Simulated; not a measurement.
# Se4In3, PBE0: a self-consistent calculation at fixed positions

Program: an electronic-structure code (development build), plane waves with its own PAW datasets. The cell is a known structure type with other elements put in, then strained and with its atoms displaced. It was generated, and needn't be a real material.

## Input

Lengths are in Å, energies in eV and positions fractional. Keys for the starting density, mixing and convergence are left out.

```yaml
crystal:
  lattice:
    - [0.01288, 5.751246, 0.007243]
    - [5.711938, 0.01288, -0.014876]
    - [2.877636, 2.874649, -5.854625]
  atoms:
    - { symbol: Se, position: [0.369791, 0.438716, 0.700005] }
    - { symbol: Se, position: [0.587086, 0.069073, 0.2719] }
    - { symbol: Se, position: [0.92706, 0.859392, 0.718793] }
    - { symbol: Se, position: [0.13462, 0.624172, 0.265973] }
    - { symbol: In, position: [0.981801, 0.975546, 0.004243] }
    - { symbol: In, position: [0.732033, 0.268749, 0.490925] }
    - { symbol: In, position: [0.504706, 0.481348, 0.003417] }
kpoints:
  mp_grid: { grid: [2, 2, 2], shift: [0, 0, 0] }
magnetization:
  spin_polarized: false
scf:
  occupations: { method: fermi_dirac }
hamiltonian:
  pseudopotentials: { kind: paw }
  xc: pbe0
basis:
  ecutwfc: 420
```

## Result

The hybrid ran on the mesh above. Its free energy and density were then corrected to a 4×4×3 mesh, by adding the change that a PBE run showed between the two meshes.

- Free energy: -38687.8398 eV per cell, -5526.8343 eV per atom (its zero depends on the PAW datasets)
- Valence electrons: 103
- k-points at the start of the run: 8
- Spin: not polarised

Electrons near each atom are the smooth valence density's integral over a sphere (radii in Å: Se 1.40, In 1.40). The spheres may overlap, only waves up to 11 Å⁻¹ are summed, and the values aren't ionic charges.

| Atom | Electrons |
|---|---|
| Se 1 | 15.03 |
| Se 2 | 15.10 |
| Se 3 | 15.03 |
| Se 4 | 15.12 |
| In 5 | 11.52 |
| In 6 | 11.53 |
| In 7 | 11.49 |

Long-wave Fourier components of the smooth valence density, as its integral over the cell times exp(-iG·r), in electrons:

| h k l | d, Å | Re | Im |
|---|---|---|---|
| 0 0 1 | 5.851 | 0.29 | -1.85 |
| 1 0 0 | 5.167 | -0.91 | 4.65 |
| 1 0 1 | 5.156 | 3.35 | -1.06 |
| 0 1 1 | 5.144 | 0.48 | 3.77 |
| 0 1 0 | 5.122 | -2.59 | -0.50 |
| 1 1 1 | 4.062 | 7.53 | 7.05 |
| 1 -1 0 | 4.044 | 7.15 | -1.47 |
| 1 1 2 | 3.340 | 29.9 | -42.1 |
| 1 -1 -1 | 3.335 | 19.7 | -44.1 |
| 1 1 0 | 3.334 | 25.3 | 46.4 |
| 1 -1 1 | 3.318 | 23.6 | 43.0 |
| 1 0 -1 | 3.232 | 1.04 | -9.78 |
| 0 1 2 | 3.229 | 0.29 | -11.0 |
| 1 0 2 | 3.224 | -5.84 | 13.0 |

This state isn't known to be the ground state.
